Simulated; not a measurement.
# O6NiMoSr2, a composed functional: a self-consistent calculation at fixed positions

Program: an electronic-structure code (development build), plane waves with its own PAW datasets. The cell is disordered. It was generated, and needn't be a real material.

## Input

Lengths are in Å, energies in eV and positions fractional. Keys for the starting density, mixing and convergence are left out.

```yaml
crystal:
  lattice:
    - [5.202765, 0.834526, -0.270283]
    - [-0.358018, 4.662576, -0.272426]
    - [0.885299, -0.522276, 5.437018]
  atoms:
    - { symbol: O, position: [0.50108, 0.264696, 0.918494] }
    - { symbol: O, position: [0.574603, 0.788672, 0.383503] }
    - { symbol: Ni, position: [0.599169, 0.863083, 0.006688] }
    - { symbol: Mo, position: [0.06879, 0.228697, 0.899501] }
    - { symbol: Sr, position: [0.430481, 0.316103, 0.457332] }
    - { symbol: Sr, position: [0.041764, 0.804675, 0.265424] }
    - { symbol: O, position: [0.309847, 0.868914, 0.618232] }
    - { symbol: O, position: [0.338504, 0.58294, 0.891042] }
    - { symbol: O, position: [0.819164, 0.925885, 0.695126] }
    - { symbol: O, position: [0.718988, 0.465406, 0.784974] }
kpoints:
  mp_grid: { grid: [4, 4, 4], shift: [0.0, 0.0, 0.5] }
magnetization:
  spin_polarized: false
scf:
  occupations: { method: fermi_dirac, width: 0.0711 }
  lower_state_search: "off"
hamiltonian:
  pseudopotentials: { kind: paw }
  xc: { exchange: slater, correlation: pbe }
basis:
  ecutwfc: 420
```

## Result

- Free energy: -20615.0993 eV per cell, -2061.5099 eV per atom (its zero depends on the PAW datasets)
- Energy extrapolated to zero smearing: -20615.0308 eV per cell
- Valence electrons: 88
- k-points at the start of the run: 32
- Spin: not polarised

Electrons near each atom are the smooth valence density's integral over a sphere (radii in Å: O 0.95, Ni 1.38, Mo 1.40, Sr 1.40). The spheres may overlap, only waves up to 11 Å⁻¹ are summed, and the values aren't ionic charges.

| Atom | Electrons |
|---|---|
| O 1 | 5.45 |
| O 2 | 5.45 |
| Ni 3 | 17.71 |
| Mo 4 | 12.35 |
| Sr 5 | 8.18 |
| Sr 6 | 8.21 |
| O 7 | 5.42 |
| O 8 | 5.50 |
| O 9 | 5.39 |
| O 10 | 5.41 |

Long-wave Fourier components of the smooth valence density, as its integral over the cell times exp(-iG·r), in electrons:

| h k l | d, Å | Re | Im |
|---|---|---|---|
| 0 0 1 | 5.427 | 17.5 | 13.1 |
| 1 0 0 | 5.226 | -16.4 | 2.88 |
| 0 1 0 | 4.597 | 10.7 | 9.44 |
| 1 0 1 | 3.986 | -4.12 | 6.21 |
| 0 1 -1 | 3.851 | -7.34 | 1.89 |
| 1 1 0 | 3.641 | -8.37 | -2.25 |
| 1 0 -1 | 3.576 | -2.21 | 5.84 |
| 1 -1 0 | 3.289 | 8.32 | 13.7 |
| 0 1 1 | 3.243 | 12.2 | -3.51 |
| 1 1 -1 | 3.113 | -17.1 | -9.81 |
| 1 -1 1 | 3.087 | -3.69 | 19.4 |
| 1 1 1 | 2.941 | -4.79 | -1.48 |
| 0 0 2 | 2.713 | 11.1 | 14.3 |
| 2 0 0 | 2.613 | 9.52 | -11.4 |

This state isn't known to be the ground state.
